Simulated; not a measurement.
# Nb2In2, PBEsol: a self-consistent calculation at fixed positions

Program: an electronic-structure code (development build), plane waves with its own PAW datasets. The cell is a known structure type with other elements put in, at an estimated volume. It was generated, and needn't be a real material.

## Input

Lengths are in Å, energies in eV and positions fractional. Keys for the starting density, mixing and convergence are left out.

```yaml
crystal:
  lattice:
    - [5.10143631, 0.0, 0.0]
    - [0.0, 3.1818936, 0.0]
    - [0.0, 0.0, 5.43851511]
  atoms:
    - { symbol: Nb, position: [0.25, 0.0, 0.182] }
    - { symbol: Nb, position: [0.75, 0.0, 0.818] }
    - { symbol: In, position: [0.25, 0.5, 0.672] }
    - { symbol: In, position: [0.75, 0.5, 0.328] }
kpoints:
  mp_grid: { grid: [4, 6, 4], shift: [0.0, 0.5, 0.5] }
magnetization:
  spin_polarized: false
scf:
  occupations: { method: fermi_dirac }
  lower_state_search: "off"
hamiltonian:
  pseudopotentials: { kind: paw }
  xc: pbesol
basis:
  ecutwfc: 420
```

## Result

- Free energy: -20040.5597 eV per cell, -5010.1399 eV per atom (its zero depends on the PAW datasets)
- Energy extrapolated to zero smearing: -20040.5052 eV per cell
- Valence electrons: 52
- k-points at the start of the run: 18
- Spin: not polarised

Electrons near each atom are the smooth valence density's integral over a sphere (radii in Å: Nb 1.40, In 1.40). The spheres may overlap, only waves up to 11 Å⁻¹ are summed, and the values aren't ionic charges.

| Atom | Electrons |
|---|---|
| Nb 1 | 11.09 |
| Nb 2 | 11.09 |
| In 3 | 11.54 |
| In 4 | 11.54 |

Long-wave Fourier components of the smooth valence density, as its integral over the cell times exp(-iG·r), in electrons:

| h k l | d, Å | Re | Im |
|---|---|---|---|
| 0 0 1 | 5.439 | -1.43 | 0.00 |
| 1 0 1 | 3.721 | 0.64 | 0.00 |
| 1 0 -1 | 3.721 | -0.64 | 0.00 |
| 0 1 0 | 3.182 | -1.58 | 0.00 |
| 0 1 1 | 2.746 | 11.6 | 0.00 |
| 0 1 -1 | 2.746 | 11.6 | 0.00 |
| 0 0 2 | 2.719 | -15.5 | 0.00 |
| 2 0 0 | 2.551 | -23.7 | 0.00 |
| 1 1 1 | 2.418 | -19.8 | 0.00 |
| 1 1 -1 | 2.418 | 19.8 | 0.00 |
| 1 -1 1 | 2.418 | -19.8 | 0.00 |
| 1 -1 -1 | 2.418 | 19.8 | 0.00 |
| 1 0 2 | 2.400 | -17.5 | 0.00 |
| 1 0 -2 | 2.400 | 17.5 | 0.00 |

This state isn't known to be the ground state.
